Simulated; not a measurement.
# Cd8Ba2Cu2, PBE with spin-orbit coupling: a self-consistent calculation at fixed positions

Program: an electronic-structure code (development build), plane waves with its own PAW datasets. The cell is a known structure type with other elements put in, at an estimated volume. It was generated, and needn't be a real material.

## Input

Lengths are in Å, energies in eV and positions fractional. Keys for the starting density, mixing and convergence are left out.

```yaml
crystal:
  lattice:
    - [5.286383, 0.0, 0.0]
    - [2.643191, -8.25082, 0.0]
    - [0.0, 0.0, -6.556012]
  atoms:
    - { symbol: Cd, position: [0.9321, 0.1358, 0.965] }
    - { symbol: Cd, position: [0.0679, 0.8642, 0.465] }
    - { symbol: Cd, position: [0.4812, 0.0376, 0.6635] }
    - { symbol: Cd, position: [0.5188, 0.9624, 0.1635] }
    - { symbol: Cd, position: [0.302, 0.396, 0.7573] }
    - { symbol: Cd, position: [0.698, 0.604, 0.2573] }
    - { symbol: Cd, position: [0.3291, 0.3418, 0.245] }
    - { symbol: Cd, position: [0.6709, 0.6582, 0.745] }
    - { symbol: Ba, position: [0.137, 0.726, 0.0] }
    - { symbol: Ba, position: [0.863, 0.274, 0.5] }
    - { symbol: Cu, position: [0.4074, 0.1852, 0.9761] }
    - { symbol: Cu, position: [0.5926, 0.8148, 0.4761] }
kpoints:
  mp_grid: { grid: [4, 2, 3], shift: [0.5, 0.0, 0.0] }
magnetization:
  noncollinear: true
  spin_orbit: true
scf:
  occupations: { method: fermi_dirac }
hamiltonian:
  pseudopotentials: { kind: paw_fr }
  xc: pbe
basis:
  ecutwfc: 420
```

## Result

- Free energy: -91212.7269 eV per cell, -7601.0606 eV per atom (its zero depends on the PAW datasets)
- Energy extrapolated to zero smearing: -91212.6422 eV per cell
- Valence electrons: 218
- k-points at the start of the run: 8
- Spin: spinor wavefunctions, with every site's spin moment under 0.01 μB

Electrons near each atom are the smooth valence density's integral over a sphere (radii in Å: Cd 1.40, Ba 1.40, Cu 1.40). The spheres may overlap, only waves up to 11 Å⁻¹ are summed, and the values aren't ionic charges.

| Atom | Electrons |
|---|---|
| Cd 1 | 18.75 |
| Cd 2 | 18.75 |
| Cd 3 | 19.00 |
| Cd 4 | 19.00 |
| Cd 5 | 18.89 |
| Cd 6 | 18.89 |
| Cd 7 | 18.95 |
| Cd 8 | 18.95 |
| Ba 9 | 7.46 |
| Ba 10 | 7.46 |
| Cu 11 | 19.40 |
| Cu 12 | 19.40 |

Long-wave Fourier components of the smooth valence density, as its integral over the cell times exp(-iG·r), in electrons:

| h k l | d, Å | Re | Im |
|---|---|---|---|
| 0 1 0 | 8.251 | 22.8 | 0.00 |
| 0 1 1 | 5.133 | 9.35 | -41.2 |
| 0 1 -1 | 5.133 | -9.35 | -41.2 |
| 1 0 0 | 5.034 | -50.4 | 0.00 |
| 1 1 0 | 5.034 | -50.4 | 0.00 |
| 0 2 0 | 4.125 | -13.2 | 0.00 |
| 1 0 1 | 3.993 | 5.14 | -13.0 |
| 1 0 -1 | 3.993 | -5.14 | -13.0 |
| 1 1 1 | 3.993 | -5.13 | 13.0 |
| 1 1 -1 | 3.993 | 5.13 | 13.0 |
| 1 2 0 | 3.812 | 33.5 | 0.00 |
| 1 -1 0 | 3.812 | 33.5 | 0.00 |
| 0 2 1 | 3.492 | 19.8 | -44.3 |
| 0 2 -1 | 3.492 | -19.8 | -44.3 |

This state isn't known to be the ground state.
